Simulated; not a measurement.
# Tl2F6YRb, r2SCAN: a self-consistent calculation at fixed positions

Program: an electronic-structure code (development build), plane waves with its own PAW datasets. The cell is a known structure type with other elements put in, then strained and with its atoms displaced. It was generated, and needn't be a real material.

## Input

Lengths are in Å, energies in eV and positions fractional. Keys for the starting density, mixing and convergence are left out.

```yaml
crystal:
  lattice:
    - [-0.004956, 4.639003, 4.65533]
    - [4.641957, 0.003446, 4.646927]
    - [4.649957, 4.638601, -0.004554]
  atoms:
    - { symbol: Tl, position: [0.26306, 0.247822, 0.242719] }
    - { symbol: Tl, position: [0.745543, 0.741527, 0.760173] }
    - { symbol: F, position: [0.784161, 0.222028, 0.21103] }
    - { symbol: F, position: [0.223483, 0.779538, 0.207556] }
    - { symbol: F, position: [0.220823, 0.778926, 0.78058] }
    - { symbol: F, position: [0.772716, 0.227196, 0.780402] }
    - { symbol: F, position: [0.228351, 0.207205, 0.7829] }
    - { symbol: F, position: [0.774985, 0.78501, 0.228962] }
    - { symbol: "Y", position: [0.003227, 0.00411, 0.995389] }
    - { symbol: Rb, position: [0.505065, 0.497859, 0.496952] }
kpoints:
  mp_grid: { grid: [4, 4, 4], shift: [0.0, 0.5, 0.0] }
magnetization:
  spin_polarized: false
scf:
  occupations: { method: fermi_dirac }
  lower_state_search: "off"
hamiltonian:
  pseudopotentials: { kind: paw }
  xc: r2scan
basis:
  ecutwfc: 500
```

## Result

- Free energy: -34925.5030 eV per cell, -3492.5503 eV per atom (its zero depends on the PAW datasets)
- Energy extrapolated to zero smearing: -34925.5030 eV per cell
- Valence electrons: 88
- k-points at the start of the run: 32
- Spin: not polarised

Electrons near each atom are the smooth valence density's integral over a sphere (radii in Å: Tl 1.40, F 0.96, Y 1.40, Rb 1.40). The spheres may overlap, only waves up to 11 Å⁻¹ are summed, and the values aren't ionic charges.

| Atom | Electrons |
|---|---|
| Tl 1 | 11.05 |
| Tl 2 | 11.05 |
| F 3 | 6.77 |
| F 4 | 6.77 |
| F 5 | 6.76 |
| F 6 | 6.76 |
| F 7 | 6.78 |
| F 8 | 6.75 |
| Y 9 | 9.71 |
| Rb 10 | 7.55 |

Long-wave Fourier components of the smooth valence density, as its integral over the cell times exp(-iG·r), in electrons:

| h k l | d, Å | Re | Im |
|---|---|---|---|
| 1 0 0 | 5.370 | 6.90 | 0.06 |
| 0 0 1 | 5.370 | 10.7 | 0.20 |
| 1 1 1 | 5.363 | 10.2 | -0.09 |
| 0 1 0 | 5.357 | 8.75 | -0.27 |
| 1 1 0 | 4.653 | 8.81 | -1.11 |
| 0 1 1 | 4.648 | 8.75 | -0.47 |
| 1 0 1 | 4.637 | 8.73 | -0.40 |
| 1 0 -1 | 3.293 | 15.5 | -0.94 |
| 2 1 1 | 3.286 | 15.5 | -0.96 |
| 1 2 1 | 3.284 | 16.0 | 0.31 |
| 1 1 2 | 3.284 | 16.1 | -1.78 |
| 0 1 -1 | 3.283 | 15.8 | -0.08 |
| 1 -1 0 | 3.282 | 15.3 | -1.72 |
| 2 1 0 | 2.808 | 1.14 | -0.27 |

This state isn't known to be the ground state.
